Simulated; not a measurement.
# Sn4Gd3Ni4, r2SCAN: a self-consistent calculation at fixed positions

Program: an electronic-structure code (development build), plane waves with its own PAW datasets. The cell is a crystal's, with a point defect. It was generated, and needn't be a real material.

## Input

Lengths are in Å, energies in eV and positions fractional. Keys for the starting density, mixing and convergence are left out.

```yaml
crystal:
  lattice:
    - [7.163752, -0.011083, 0.080978]
    - [-0.006861, 4.484174, -0.023899]
    - [0.085968, -0.040987, 7.698363]
  atoms:
    - { symbol: Sn, position: [0.315495, 0.250198, 0.396694] }
    - { symbol: Sn, position: [0.204677, 0.727368, 0.922415] }
    - { symbol: Sn, position: [0.809622, 0.256262, 0.077963] }
    - { symbol: Sn, position: [0.71381, 0.767567, 0.600207] }
    - { symbol: Gd, position: [0.509427, 0.727647, 0.208905] }
    - { symbol: Gd, position: [0.483318, 0.270176, 0.825747] }
    - { symbol: Gd, position: [0.986794, 0.688027, 0.28203] }
    - { symbol: Ni, position: [0.183565, 0.229935, 0.100845] }
    - { symbol: Ni, position: [0.286787, 0.775069, 0.601865] }
    - { symbol: Ni, position: [0.688241, 0.253397, 0.421837] }
    - { symbol: Ni, position: [0.799425, 0.750885, 0.93306] }
kpoints:
  mp_grid: { grid: [3, 4, 3], shift: [0.5, 0.0, 0.0] }
magnetization:
  spin_polarized: false
scf:
  occupations: { method: fermi_dirac }
  lower_state_search: standard
hamiltonian:
  pseudopotentials: { kind: paw }
  xc: r2scan
basis:
  ecutwfc: 500
```

## Result

- Free energy: -75553.5152 eV per cell, -6868.5014 eV per atom (its zero depends on the PAW datasets)
- Energy extrapolated to zero smearing: -75553.2384 eV per cell
- Valence electrons: 182
- k-points at the start of the run: 19
- Spin: not polarised

Electrons near each atom are the smooth valence density's integral over a sphere (radii in Å: Sn 1.40, Gd 1.40, Ni 1.38). The spheres may overlap, only waves up to 11 Å⁻¹ are summed, and the values aren't ionic charges.

| Atom | Electrons |
|---|---|
| Sn 1 | 12.43 |
| Sn 2 | 12.46 |
| Sn 3 | 12.55 |
| Sn 4 | 12.34 |
| Gd 5 | 15.92 |
| Gd 6 | 15.86 |
| Gd 7 | 15.91 |
| Ni 8 | 17.73 |
| Ni 9 | 17.42 |
| Ni 10 | 17.56 |
| Ni 11 | 17.64 |

Long-wave Fourier components of the smooth valence density, as its integral over the cell times exp(-iG·r), in electrons:

| h k l | d, Å | Re | Im |
|---|---|---|---|
| 0 0 1 | 7.697 | 11.0 | -18.4 |
| 1 0 0 | 7.162 | -13.9 | 0.80 |
| 1 0 1 | 5.303 | 19.4 | -13.6 |
| 1 0 -1 | 5.186 | 15.2 | 13.3 |
| 0 1 0 | 4.484 | -5.44 | 12.3 |
| 0 1 -1 | 3.892 | 14.7 | -7.61 |
| 0 1 1 | 3.857 | -20.0 | 3.79 |
| 0 0 2 | 3.848 | 14.0 | 3.91 |
| 1 -1 0 | 3.806 | 0.80 | -15.6 |
| 1 1 0 | 3.796 | -4.40 | 10.5 |
| 2 0 0 | 3.581 | -39.7 | 1.06 |
| 1 -1 1 | 3.440 | 29.6 | 3.96 |
| 1 0 2 | 3.422 | -7.50 | 2.97 |
| 1 1 1 | 3.408 | -27.7 | 3.86 |

This state isn't known to be the ground state.
